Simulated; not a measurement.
# TmGa3, PBE0: a self-consistent calculation at fixed positions

Program: an electronic-structure code (development build), plane waves with its own PAW datasets. The cell matches entry 1522288 of the Crystallography Open Database, at 0.996 times its volume per atom.

## Input

Lengths are in Å, energies in eV and positions fractional. Keys for the starting density, mixing and convergence are left out.

```yaml
crystal:
  lattice:
    - [4.18292444, 0.0, 0.0]
    - [0.0, 4.18292444, 0.0]
    - [0.0, 0.0, 4.18292444]
  atoms:
    - { symbol: Tm, position: [0.0, 0.0, 0.0], spin: 2.0 }
    - { symbol: Ga, position: [0.0, 0.5, 0.5], spin: 0.0 }
    - { symbol: Ga, position: [0.5, 0.0, 0.5], spin: 0.0 }
    - { symbol: Ga, position: [0.5, 0.5, 0.0], spin: 0.0 }
kpoints:
  mp_grid: { grid: [4, 4, 4], shift: [0, 0, 0] }
magnetization:
  spin_polarized: true
scf:
  occupations: { method: methfessel_paxton, width: 0.1726 }
hamiltonian:
  pseudopotentials: { kind: paw }
  xc: pbe0
basis:
  ecutwfc: 420
```

## Result

- Free energy: -24261.0483 eV per cell, -6065.2621 eV per atom (its zero depends on the PAW datasets)
- Energy extrapolated to zero smearing: -24261.0490 eV per cell
- Valence electrons: 62
- k-points at the start of the run: 10
- Spin: collinear
- Total spin moment of the cell: about 2.0 μB

Electrons near each atom are the smooth valence density's integral over a sphere (radii in Å: Tm 1.40, Ga 1.40). The spheres may overlap, only waves up to 11 Å⁻¹ are summed, and the values aren't ionic charges. The spin moments are the program's own, from other spheres that don't overlap.

| Atom | Electrons | Spin moment, μB |
|---|---|---|
| Tm 1 | 20.83 | 2.00 |
| Ga 2 | 12.01 | -0.02 |
| Ga 3 | 12.01 | -0.02 |
| Ga 4 | 12.02 | 0.01 |

Long-wave Fourier components of the smooth valence density, as its integral over the cell times exp(-iG·r), in electrons:

| h k l | d, Å | Re | Im |
|---|---|---|---|
| 0 0 1 | 4.183 | 7.80 | 0.00 |
| 0 1 0 | 4.183 | 7.78 | 0.00 |
| 1 0 0 | 4.183 | 7.77 | 0.00 |
| 0 1 1 | 2.958 | 6.34 | 0.00 |
| 0 1 -1 | 2.958 | 6.34 | 0.00 |
| 1 0 1 | 2.958 | 6.33 | 0.00 |
| 1 0 -1 | 2.958 | 6.33 | 0.00 |
| 1 1 0 | 2.958 | 6.33 | 0.00 |
| 1 -1 0 | 2.958 | 6.33 | 0.00 |
| 1 1 1 | 2.415 | 37.2 | 0.00 |
| 1 1 -1 | 2.415 | 37.2 | 0.00 |
| 1 -1 1 | 2.415 | 37.2 | 0.00 |
| 1 -1 -1 | 2.415 | 37.2 | 0.00 |
| 0 0 2 | 2.091 | 33.4 | 0.00 |

This state isn't known to be the ground state. A hybrid can settle in a wrong state on a partly filled d or f shell, so these values are doubtful.
